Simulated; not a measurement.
# In3Dy3Pt3, a composed functional: a self-consistent calculation at fixed positions

Program: an electronic-structure code (development build), plane waves with its own PAW datasets. The cell matches entry 1524354 of the Crystallography Open Database, at 1.031 times its volume per atom.

## Input

Lengths are in Å, energies in eV and positions fractional. Keys for the starting density, mixing and convergence are left out.

```yaml
crystal:
  lattice:
    - [3.828383, 6.630951, 0.0]
    - [-3.828383, 6.630951, 0.0]
    - [0.0, 0.0, 3.888991]
  atoms:
    - { symbol: In, position: [0.245, 0.755, 0.0] }
    - { symbol: In, position: [0.755, 0.0, 0.0] }
    - { symbol: In, position: [0.0, 0.245, 0.0] }
    - { symbol: Dy, position: [0.585, 0.415, 0.5] }
    - { symbol: Dy, position: [0.415, 0.0, 0.5] }
    - { symbol: Dy, position: [0.0, 0.585, 0.5] }
    - { symbol: Pt, position: [0.3333, 0.3334, 0.0] }
    - { symbol: Pt, position: [0.6667, 0.6666, 0.0] }
    - { symbol: Pt, position: [0.0, 0.0, 0.5] }
kpoints:
  mp_grid: { grid: [3, 3, 5], shift: [0.0, 0.0, 0.5] }
magnetization:
  spin_polarized: false
scf:
  occupations: { method: fermi_dirac }
  lower_state_search: "off"
hamiltonian:
  pseudopotentials: { kind: paw }
  xc:
    exchange: { pbe: { weight: 1.0, kappa: 1.076, mu: 0.2635 } }
    correlation: lyp
basis:
  ecutwfc: 420
```

## Result

- Free energy: -86635.9111 eV per cell, -9626.2123 eV per atom (its zero depends on the PAW datasets)
- Energy extrapolated to zero smearing: -86635.0418 eV per cell
- Valence electrons: 153
- k-points at the start of the run: 12
- Spin: not polarised

Electrons near each atom are the smooth valence density's integral over a sphere (radii in Å: In 1.40, Dy 1.40, Pt 1.40). The spheres may overlap, only waves up to 11 Å⁻¹ are summed, and the values aren't ionic charges.

| Atom | Electrons |
|---|---|
| In 1 | 11.65 |
| In 2 | 11.65 |
| In 3 | 11.65 |
| Dy 4 | 17.93 |
| Dy 5 | 17.93 |
| Dy 6 | 17.93 |
| Pt 7 | 17.05 |
| Pt 8 | 17.05 |
| Pt 9 | 17.21 |

Long-wave Fourier components of the smooth valence density, as its integral over the cell times exp(-iG·r), in electrons:

| h k l | d, Å | Re | Im |
|---|---|---|---|
| 0 1 0 | 6.631 | -0.76 | 0.00 |
| 1 1 0 | 6.631 | -0.74 | 0.00 |
| 1 0 0 | 6.631 | -0.74 | 0.00 |
| 0 0 1 | 3.889 | -3.53 | 0.00 |
| 1 2 0 | 3.828 | 12.7 | -10.2 |
| 1 -1 0 | 3.828 | 12.7 | -10.2 |
| 2 1 0 | 3.828 | 12.7 | 10.2 |
| 0 1 1 | 3.355 | -5.45 | 0.00 |
| 0 1 -1 | 3.355 | -5.45 | 0.00 |
| 1 0 1 | 3.355 | -5.43 | 0.00 |
| 1 0 -1 | 3.355 | -5.43 | 0.00 |
| 1 1 1 | 3.355 | -5.43 | 0.00 |
| 1 1 -1 | 3.355 | -5.43 | 0.00 |
| 0 2 0 | 3.316 | 18.4 | 0.00 |

A later search on this cell and these settings reached a state 15 meV per atom lower, so the state above isn't the ground state.
